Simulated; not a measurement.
# Ba4Sb8, a composed functional: a self-consistent calculation at fixed positions

Program: an electronic-structure code (development build), plane waves with its own PAW datasets. The cell is a slab in vacuum. It was generated, and needn't be a real material.

## Input

Lengths are in Å, energies in eV and positions fractional. Keys for the starting density, mixing and convergence are left out.

```yaml
crystal:
  lattice:
    - [5.45622, 0.0, 0.0]
    - [-1.934913, -10.491488, 0.0]
    - [0.0, 0.0, 23.92230074]
  atoms:
    - { symbol: Ba, position: [0.506019, 0.478088, 0.46894187] }
    - { symbol: Ba, position: [0.554062, 0.649505, 0.62135168] }
    - { symbol: Ba, position: [0.653598, 0.90422, 0.45485907] }
    - { symbol: Ba, position: [0.572136, 0.090644, 0.64468301] }
    - { symbol: Sb, position: [0.82504, 0.052072, 0.355317] }
    - { symbol: Sb, position: [0.903328, 0.240885, 0.5153144] }
    - { symbol: Sb, position: [0.208612, 0.084538, 0.43892422] }
    - { symbol: Sb, position: [0.191992, 0.266153, 0.60552271] }
    - { symbol: Sb, position: [0.094684, 0.751973, 0.4289903] }
    - { symbol: Sb, position: [0.114382, 0.865195, 0.57824257] }
    - { symbol: Sb, position: [0.966814, 0.432515, 0.37123534] }
    - { symbol: Sb, position: [0.034287, 0.687296, 0.51932785] }
kpoints:
  mp_grid: { grid: [4, 2, 1], shift: [0.0, 0.5, 0.0] }
magnetization:
  spin_polarized: false
scf:
  occupations: { method: cold, width: 0.0292 }
  lower_state_search: "off"
hamiltonian:
  pseudopotentials: { kind: paw }
  xc: { exchange: r2scan, correlation: pbe }
efield:
  axis: 3
  dipole_correction: true
basis:
  ecutwfc: 500
```

## Result

- Free energy: -75843.5218 eV per cell, -6320.2935 eV per atom (its zero depends on the PAW datasets)
- Energy extrapolated to zero smearing: -75843.5221 eV per cell
- Valence electrons: 160
- k-points at the start of the run: 4
- Spin: not polarised

Electrons near each atom are the smooth valence density's integral over a sphere (radii in Å: Ba 1.40, Sb 1.40). The spheres may overlap, only waves up to 11 Å⁻¹ are summed, and the values aren't ionic charges.

| Atom | Electrons |
|---|---|
| Ba 1 | 7.33 |
| Ba 2 | 7.32 |
| Ba 3 | 7.50 |
| Ba 4 | 7.35 |
| Sb 5 | 13.01 |
| Sb 6 | 13.02 |
| Sb 7 | 12.97 |
| Sb 8 | 13.16 |
| Sb 9 | 13.43 |
| Sb 10 | 13.35 |
| Sb 11 | 12.83 |
| Sb 12 | 13.71 |

Long-wave Fourier components of the smooth valence density, as the integral over the cell of the density times exp(-iG·r), in electrons:

| h k l | d, Å | Re | Im |
|---|---|---|---|
| 0 0 1 | 23.922 | -133 | -5.38 |
| 0 0 2 | 11.961 | 69.4 | 7.61 |
| 0 1 0 | 10.492 | 17.1 | -1.94 |
| 0 1 1 | 9.608 | -13.5 | -3.15 |
| 0 1 -1 | 9.608 | -11.7 | -1.17 |
| 0 0 3 | 7.974 | -6.76 | -6.11 |
| 0 1 2 | 7.887 | 2.71 | 12.5 |
| 0 1 -2 | 7.887 | 2.87 | 8.66 |
| 0 1 3 | 6.348 | 8.05 | -18.1 |
| 0 1 -3 | 6.348 | 2.45 | -12.1 |
| 0 0 4 | 5.981 | -25.3 | 3.48 |
| 1 0 0 | 5.366 | 45.0 | -10.1 |
| 0 2 0 | 5.246 | -13.7 | -7.87 |
| 1 0 1 | 5.236 | -27.8 | -3.37 |

This state isn't known to be the ground state.
